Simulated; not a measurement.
# Sr2V2O6, PBE +U: a self-consistent calculation at fixed positions

Program: an electronic-structure code (development build), plane waves with its own PAW datasets. The cell matches entry 1512117 of the Crystallography Open Database, at 1.015 times its volume per atom.

## Input

Lengths are in Å, energies in eV and positions fractional. Keys for the starting density, mixing and convergence are left out.

```yaml
crystal:
  lattice:
    - [3.8597479, 3.8597479, 0.0]
    - [3.8597479, -3.8597479, 0.0]
    - [0.0, 0.0, 3.8597479]
  atoms:
    - { symbol: Sr, position: [0.0, 0.5, 0.5] }
    - { symbol: Sr, position: [0.5, 0.0, 0.5] }
    - { symbol: V, position: [0.0, 0.0, 0.0], spin: 2.0 }
    - { symbol: V, position: [0.5, 0.5, 0.0], spin: 2.0 }
    - { symbol: O, position: [0.25, 0.25, 0.0] }
    - { symbol: O, position: [0.75, 0.75, 0.0] }
    - { symbol: O, position: [0.25, 0.75, 0.0] }
    - { symbol: O, position: [0.75, 0.25, 0.0] }
    - { symbol: O, position: [0.0, 0.0, 0.5] }
    - { symbol: O, position: [0.5, 0.5, 0.5] }
kpoints:
  mp_grid: { grid: [4, 4, 5], shift: [0.5, 0.5, 0.0] }
magnetization:
  spin_polarized: true
scf:
  occupations: { method: fermi_dirac }
hamiltonian:
  pseudopotentials: { kind: paw }
  xc: pbe
  hubbard:
    projectors: all-electron-ortho-atomic
    sites: [{ species: V, l: d, u: 6.08, j: 0.93 }]
basis:
  ecutwfc: 420
```

## Result

- Free energy: -16321.0979 eV per cell, -1632.1098 eV per atom (its zero depends on the PAW datasets)
- Energy extrapolated to zero smearing: -16321.0971 eV per cell
- Valence electrons: 82
- k-points at the start of the run: 40 (the crystal's symmetry wasn't imposed)
- Spin: collinear
- Total spin moment of the cell: about 2.0 μB

Electrons near each atom are the smooth valence density's integral over a sphere (radii in Å: Sr 1.40, V 1.40, O 0.95). The spheres may overlap, only waves up to 11 Å⁻¹ are summed, and the values aren't ionic charges. The spin moments are the program's own, from other spheres that don't overlap.

| Atom | Electrons | Spin moment, μB |
|---|---|---|
| Sr 1 | 8.09 | 0.00 |
| Sr 2 | 8.09 | 0.00 |
| V 3 | 13.30 | 0.82 |
| V 4 | 13.30 | 0.82 |
| O 5 | 5.76 | -0.02 |
| O 6 | 5.76 | -0.02 |
| O 7 | 5.76 | -0.02 |
| O 8 | 5.76 | -0.02 |
| O 9 | 5.76 | -0.01 |
| O 10 | 5.76 | -0.01 |

Long-wave Fourier components of the smooth valence density, as its integral over the cell times exp(-iG·r), in electrons:

| h k l | d, Å | Re | Im |
|---|---|---|---|
| 1 -1 0 | 3.860 | 17.1 | 0.00 |
| 0 0 1 | 3.860 | 17.1 | 0.00 |
| 1 1 0 | 3.860 | 17.1 | 0.00 |
| 0 1 1 | 3.151 | 0.05 | 0.00 |
| 0 1 -1 | 3.151 | -0.05 | 0.00 |
| 0 2 0 | 2.729 | 14.8 | 0.00 |
| 1 1 1 | 2.729 | 14.9 | 0.00 |
| 1 1 -1 | 2.729 | 14.8 | 0.00 |
| 1 -1 1 | 2.729 | 14.9 | 0.00 |
| 1 -1 -1 | 2.729 | 14.8 | 0.00 |
| 2 0 0 | 2.729 | 14.9 | 0.00 |
| 1 2 0 | 2.441 | 0.04 | 0.00 |
| 1 -2 0 | 2.441 | -0.04 | 0.00 |
| 2 1 0 | 2.441 | 0.04 | 0.00 |

This state isn't known to be the ground state.
